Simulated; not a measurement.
# K2PtCl6, HSE06: a self-consistent calculation at fixed positions

Program: an electronic-structure code (development build), plane waves with its own PAW datasets. The cell is strained, with displaced atoms. It was generated, and needn't be a real material.

## Input

Lengths are in Å, energies in eV and positions fractional. Keys for the starting density, mixing and convergence are left out.

```yaml
crystal:
  lattice:
    - [0.192599, 4.819422, 4.895056]
    - [5.120699, 0.100086, 4.98757]
    - [5.055465, 4.846702, 0.165319]
  atoms:
    - { symbol: K, position: [0.241837, 0.225936, 0.264922] }
    - { symbol: K, position: [0.749775, 0.749138, 0.749685] }
    - { symbol: Pt, position: [0.991616, 0.009658, 0.002069] }
    - { symbol: Cl, position: [0.756607, 0.20965, 0.263157] }
    - { symbol: Cl, position: [0.244417, 0.755293, 0.215211] }
    - { symbol: Cl, position: [0.269561, 0.750636, 0.75954] }
    - { symbol: Cl, position: [0.725026, 0.227708, 0.767061] }
    - { symbol: Cl, position: [0.19373, 0.26144, 0.771716] }
    - { symbol: Cl, position: [0.75421, 0.751174, 0.255733] }
kpoints:
  mp_grid: { grid: [2, 2, 2], shift: [0, 0, 0] }
magnetization:
  spin_polarized: false
scf:
  occupations: { method: fermi_dirac }
hamiltonian:
  pseudopotentials: { kind: paw }
  xc: hse06
basis:
  ecutwfc: 420
```

## Result

The hybrid ran on the mesh above. Its free energy and density were then corrected to a 3×3×3 mesh, by adding the change that a PBE run showed between the two meshes.

- Free energy: -22094.2535 eV per cell, -2454.9171 eV per atom (its zero depends on the PAW datasets)
- Valence electrons: 78
- k-points at the start of the run: 8
- Spin: not polarised

Electrons near each atom are the smooth valence density's integral over a sphere (radii in Å: K 1.40, Pt 1.40, Cl 1.28). The spheres may overlap, only waves up to 11 Å⁻¹ are summed, and the values aren't ionic charges.

| Atom | Electrons |
|---|---|
| K 1 | 7.80 |
| K 2 | 7.80 |
| Pt 3 | 17.15 |
| Cl 4 | 6.25 |
| Cl 5 | 6.31 |
| Cl 6 | 6.18 |
| Cl 7 | 6.22 |
| Cl 8 | 6.33 |
| Cl 9 | 6.22 |

Long-wave Fourier components of the smooth valence density, as the integral over the cell of the density times exp(-iG·r), in electrons:

| h k l | d, Å | Re | Im |
|---|---|---|---|
| 1 1 1 | 5.803 | 17.9 | -0.22 |
| 0 1 0 | 5.646 | 18.4 | -0.53 |
| 0 0 1 | 5.551 | 16.8 | -0.07 |
| 1 0 0 | 5.512 | 16.4 | 1.17 |
| 0 1 1 | 4.985 | 11.5 | -2.30 |
| 1 1 0 | 4.853 | 11.4 | -0.84 |
| 1 0 1 | 4.782 | 11.2 | -1.61 |
| 1 2 1 | 3.572 | 14.9 | 1.96 |
| 1 1 2 | 3.496 | 15.4 | -2.00 |
| 2 1 1 | 3.430 | 15.3 | -3.64 |
| 1 -1 0 | 3.408 | 14.4 | 3.71 |
| 1 0 -1 | 3.390 | 14.8 | 0.01 |
| 0 1 -1 | 3.382 | 14.4 | 1.98 |
| 1 2 2 | 3.058 | 10.4 | -0.80 |

This state isn't known to be the ground state.
